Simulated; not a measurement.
# Sn4Sr2Ag2, r2SCAN: a self-consistent calculation at fixed positions

Program: an electronic-structure code (development build), plane waves with its own PAW datasets. The cell is a known structure type with other elements put in, then strained and with its atoms displaced. It was generated, and needn't be a real material.

## Input

Lengths are in Å, energies in eV and positions fractional. Keys for the starting density, mixing and convergence are left out.

```yaml
crystal:
  lattice:
    - [4.614276, 0.047159, 0.078953]
    - [2.206266, -10.073635, -0.087462]
    - [-0.07809, -0.058697, -4.570863]
  atoms:
    - { symbol: Sn, position: [0.035535, 0.899865, 0.701429] }
    - { symbol: Sn, position: [0.964698, 0.063451, 0.265165] }
    - { symbol: Sr, position: [0.378517, 0.220809, 0.725194] }
    - { symbol: Sr, position: [0.563346, 0.781764, 0.259901] }
    - { symbol: Sn, position: [0.780408, 0.509396, 0.675823] }
    - { symbol: Sn, position: [0.288481, 0.489025, 0.233824] }
    - { symbol: Ag, position: [0.162726, 0.65529, 0.745617] }
    - { symbol: Ag, position: [0.84077, 0.34785, 0.214204] }
kpoints:
  mp_grid: { grid: [4, 2, 4], shift: [0.0, 0.0, 0.0] }
magnetization:
  spin_polarized: false
scf:
  occupations: { method: fermi_dirac, width: 0.1173 }
  lower_state_search: "off"
hamiltonian:
  pseudopotentials: { kind: paw }
  xc: r2scan
basis:
  ecutwfc: 500
```

## Result

- Free energy: -46475.1718 eV per cell, -5809.3965 eV per atom (its zero depends on the PAW datasets)
- Energy extrapolated to zero smearing: -46475.1118 eV per cell
- Valence electrons: 114
- k-points at the start of the run: 20
- Spin: not polarised

Electrons near each atom are the smooth valence density's integral over a sphere (radii in Å: Sn 1.40, Sr 1.40, Ag 1.40). The spheres may overlap, only waves up to 11 Å⁻¹ are summed, and the values aren't ionic charges.

| Atom | Electrons |
|---|---|
| Sn 1 | 12.47 |
| Sn 2 | 12.35 |
| Sr 3 | 7.99 |
| Sr 4 | 8.04 |
| Sn 5 | 12.38 |
| Sn 6 | 12.36 |
| Ag 7 | 18.36 |
| Ag 8 | 18.24 |

Long-wave Fourier components of the smooth valence density, as its integral over the cell times exp(-iG·r), in electrons:

| h k l | d, Å | Re | Im |
|---|---|---|---|
| 0 1 0 | 10.093 | -20.8 | 2.71 |
| 0 2 0 | 5.047 | 8.88 | 3.35 |
| 0 0 1 | 4.568 | -6.41 | -1.27 |
| 1 0 0 | 4.515 | 26.1 | -2.11 |
| 1 1 0 | 4.477 | 22.8 | 0.60 |
| 0 1 1 | 4.201 | -25.4 | -4.94 |
| 0 1 -1 | 4.123 | 21.7 | -3.76 |
| 1 -1 0 | 3.839 | -8.82 | -1.15 |
| 1 2 0 | 3.770 | -6.97 | 4.62 |
| 0 2 1 | 3.429 | 12.4 | -3.15 |
| 0 3 0 | 3.364 | 3.95 | -0.74 |
| 0 2 -1 | 3.345 | -20.8 | 7.12 |
| 1 0 -1 | 3.275 | -17.4 | -5.35 |
| 1 1 -1 | 3.242 | 19.5 | 5.41 |

This state isn't known to be the ground state.
